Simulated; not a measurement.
# BNi4Gd3, r2SCAN: a self-consistent calculation at fixed positions

Program: an electronic-structure code (development build), plane waves with its own PAW datasets. The system is an isolated atom, molecule or cluster in a periodic box.

## Input

Lengths are in Å, energies in eV and positions fractional. Keys for the starting density, mixing and convergence are left out.

```yaml
crystal:
  lattice:
    - [13.496935, 0.0, 0.0]
    - [0.0, 10.910535, 0.0]
    - [0.0, 0.0, 14.719094]
  atoms:
    - { symbol: B, position: [0.569118994, 0.397494355, 0.528199077] }
    - { symbol: Ni, position: [0.666997987, 0.514836771, 0.489941155] }
    - { symbol: Gd, position: [0.678676969, 0.506060691, 0.671170555] }
    - { symbol: Gd, position: [0.480609429, 0.521922351, 0.400653407] }
    - { symbol: Ni, position: [0.632095453, 0.602505645, 0.29464286] }
    - { symbol: Ni, position: [0.481027204, 0.499893709, 0.600202993] }
    - { symbol: Gd, position: [0.327534758, 0.419991448, 0.70535714] }
    - { symbol: Ni, position: [0.321323031, 0.434246333, 0.521167625] }
kpoints:
  mp_grid: { grid: [1, 1, 1], shift: [0.0, 0.0, 0.0] }
magnetization:
  spin_polarized: false
scf:
  occupations: { method: fermi_dirac }
hamiltonian:
  pseudopotentials: { kind: paw }
  xc: r2scan
basis:
  ecutwfc: 500
```

## Result

- Free energy: -51538.3656 eV per cell, -6442.2957 eV per atom (its zero depends on the PAW datasets)
- Energy extrapolated to zero smearing: -51538.0235 eV per cell
- Valence electrons: 129
- k-points at the start of the run: 1
- Spin: not polarised

Electrons near each atom are the smooth valence density's integral over a sphere (radii in Å: B 1.15, Ni 1.38, Gd 1.40). The spheres may overlap, only waves up to 11 Å⁻¹ are summed, and the values aren't ionic charges.

| Atom | Electrons |
|---|---|
| B 1 | 2.64 |
| Ni 2 | 17.51 |
| Gd 3 | 15.85 |
| Gd 4 | 15.84 |
| Ni 5 | 17.10 |
| Ni 6 | 17.63 |
| Gd 7 | 15.85 |
| Ni 8 | 17.26 |

Long-wave Fourier components of the smooth valence density, as its integral over the cell times exp(-iG·r), in electrons:

| h k l | d, Å | Re | Im |
|---|---|---|---|
| 0 0 1 | 14.719 | -85.2 | 16.7 |
| 1 0 0 | 13.497 | -81.8 | 9.96 |
| 0 1 0 | 10.911 | -116 | -1.75 |
| 1 0 1 | 9.948 | 72.0 | -8.19 |
| 1 0 -1 | 9.948 | 38.9 | 0.13 |
| 0 1 1 | 8.765 | 98.2 | -12.8 |
| 0 1 -1 | 8.765 | 58.7 | 21.3 |
| 1 1 0 | 8.485 | 52.4 | -12.0 |
| 1 -1 0 | 8.485 | 96.1 | -7.74 |
| 0 0 2 | 7.359 | 10.2 | -17.5 |
| 1 1 1 | 7.351 | -64.2 | 8.53 |
| 1 1 -1 | 7.351 | -16.7 | -1.08 |
| 1 -1 1 | 7.351 | -62.2 | 11.1 |
| 1 -1 -1 | 7.351 | -62.3 | -0.17 |

This state isn't known to be the ground state.
